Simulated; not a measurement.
# Li6As2, r2SCAN with spin-orbit coupling: a self-consistent calculation at fixed positions

Program: an electronic-structure code (development build), plane waves with its own PAW datasets. The cell is a crystal's, with a point defect. It was generated, and needn't be a real material.

## Input

Lengths are in Å, energies in eV and positions fractional. Keys for the starting density, mixing and convergence are left out.

```yaml
crystal:
  lattice:
    - [2.190071, 3.798664, 0.02055]
    - [-2.15668, 3.779386, 0.003253]
    - [0.030793, 0.024465, 7.703795]
  atoms:
    - { symbol: Li, position: [0.282943, 0.37388, 0.255037] }
    - { symbol: As, position: [0.669403, 0.665972, 0.73884] }
    - { symbol: Li, position: [0.059224, 0.941324, 0.259007] }
    - { symbol: Li, position: [0.930137, 0.057044, 0.740139] }
    - { symbol: Li, position: [0.247174, 0.391286, 0.573771] }
    - { symbol: Li, position: [0.744771, 0.672283, 0.111033] }
    - { symbol: As, position: [0.333159, 0.36278, 0.900471] }
    - { symbol: Li, position: [0.649621, 0.678513, 0.426133] }
kpoints:
  mp_grid: { grid: [5, 5, 3], shift: [0.5, 0.0, 0.5] }
magnetization:
  noncollinear: true
  spin_orbit: true
scf:
  occupations: { method: gaussian, width: 0.0554 }
hamiltonian:
  pseudopotentials: { kind: paw_fr }
  xc: r2scan
basis:
  ecutwfc: 500
```

## Result

- Free energy: -10953.9492 eV per cell, -1369.2436 eV per atom (its zero depends on the PAW datasets)
- Energy extrapolated to zero smearing: -10953.9459 eV per cell
- Valence electrons: 48
- k-points at the start of the run: 38
- Spin: spinor wavefunctions, with every site's spin moment under 0.01 μB

Electrons near each atom are the smooth valence density's integral over a sphere (radii in Å: Li 1.40, As 1.40). The spheres may overlap, only waves up to 11 Å⁻¹ are summed, and the values aren't ionic charges.

| Atom | Electrons |
|---|---|
| Li 1 | 2.81 |
| As 2 | 14.11 |
| Li 3 | 2.66 |
| Li 4 | 3.02 |
| Li 5 | 2.83 |
| Li 6 | 2.71 |
| As 7 | 13.94 |
| Li 8 | 2.88 |

Long-wave Fourier components of the smooth valence density, as the integral over the cell of the density times exp(-iG·r), in electrons:

| h k l | d, Å | Re | Im |
|---|---|---|---|
| 0 0 1 | 7.704 | 7.14 | 17.7 |
| 0 0 2 | 3.852 | -11.2 | 7.43 |
| 1 1 0 | 3.789 | -10.9 | 1.54 |
| 1 0 0 | 3.785 | -9.14 | -0.02 |
| 0 1 0 | 3.756 | -14.4 | 2.20 |
| 1 0 1 | 3.410 | -7.90 | -13.9 |
| 1 1 1 | 3.408 | 0.66 | 2.85 |
| 1 1 -1 | 3.392 | -4.80 | 14.0 |
| 1 0 -1 | 3.384 | 1.32 | 1.01 |
| 0 1 -1 | 3.381 | -2.03 | 1.41 |
| 0 1 1 | 3.371 | -6.07 | -14.3 |
| 1 0 2 | 2.713 | 7.91 | -13.6 |
| 1 1 2 | 2.710 | -8.21 | 8.24 |
| 0 1 -2 | 2.694 | -7.70 | -4.53 |

This state isn't known to be the ground state.
